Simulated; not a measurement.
# RbHgN3O5Al, r2SCAN: a self-consistent calculation at fixed positions

Program: an electronic-structure code (development build), plane waves with its own PAW datasets. The cell is a crystal's, with a point defect. It was generated, and needn't be a real material.

## Input

Lengths are in Å, energies in eV and positions fractional. Keys for the starting density, mixing and convergence are left out.

```yaml
crystal:
  lattice:
    - [5.598946, 0.026979, -0.039572]
    - [0.026979, 5.565007, -0.006787]
    - [-0.039572, -0.006787, 5.747745]
  atoms:
    - { symbol: Rb, position: [0.013466, 0.999441, 0.004604] }
    - { symbol: Hg, position: [0.50538, 0.502961, 0.521623] }
    - { symbol: "N", position: [0.98816, 0.500774, 0.49769] }
    - { symbol: "N", position: [0.504532, 0.004658, 0.50803] }
    - { symbol: "N", position: [0.488583, 0.503155, 0.996717] }
    - { symbol: O, position: [0.003099, 0.247488, 0.506296] }
    - { symbol: O, position: [0.010211, 0.769871, 0.500975] }
    - { symbol: Al, position: [0.5067, 0.999726, 0.228592] }
    - { symbol: O, position: [0.502137, 0.012856, 0.752965] }
    - { symbol: O, position: [0.200099, 0.499788, 0.0069] }
    - { symbol: O, position: [0.733064, 0.509406, 0.003017] }
kpoints:
  mp_grid: { grid: [3, 3, 3], shift: [0.5, 0.5, 0.0] }
magnetization:
  spin_polarized: false
scf:
  occupations: { method: fermi_dirac }
  lower_state_search: "off"
hamiltonian:
  pseudopotentials: { kind: paw }
  xc: r2scan
basis:
  ecutwfc: 500
```

## Result

- Free energy: -21619.9838 eV per cell, -1965.4531 eV per atom (its zero depends on the PAW datasets)
- Energy extrapolated to zero smearing: -21619.7898 eV per cell
- Valence electrons: 77
- k-points at the start of the run: 14
- Spin: not polarised

Electrons near each atom are the smooth valence density's integral over a sphere (radii in Å: Rb 1.40, Hg 1.40, N 1.02, O 0.95, Al 1.40). The spheres may overlap, only waves up to 11 Å⁻¹ are summed, and the values aren't ionic charges.

| Atom | Electrons |
|---|---|
| Rb 1 | 7.47 |
| Hg 2 | 18.40 |
| N 3 | 4.84 |
| N 4 | 5.06 |
| N 5 | 4.82 |
| O 6 | 5.53 |
| O 7 | 5.42 |
| Al 8 | 2.78 |
| O 9 | 5.63 |
| O 10 | 5.37 |
| O 11 | 5.62 |

Long-wave Fourier components of the smooth valence density, as its integral over the cell times exp(-iG·r), in electrons:

| h k l | d, Å | Re | Im |
|---|---|---|---|
| 0 0 1 | 5.747 | -14.3 | 6.06 |
| 1 0 0 | 5.598 | -10.0 | -0.01 |
| 0 1 0 | 5.565 | -17.3 | 0.18 |
| 1 0 -1 | 4.038 | 8.09 | 5.22 |
| 0 1 -1 | 4.003 | 5.51 | -2.10 |
| 0 1 1 | 3.993 | 6.59 | 2.48 |
| 1 0 1 | 3.983 | 7.63 | -7.45 |
| 1 1 0 | 3.966 | 10.1 | -0.83 |
| 1 -1 0 | 3.928 | 10.2 | -1.15 |
| 1 1 -1 | 3.282 | -0.69 | 2.70 |
| 1 -1 -1 | 3.255 | -0.15 | 2.52 |
| 1 1 1 | 3.247 | -0.88 | -1.67 |
| 1 -1 1 | 3.231 | 0.39 | -1.86 |
| 0 0 2 | 2.874 | 36.7 | -3.88 |

This state isn't known to be the ground state.
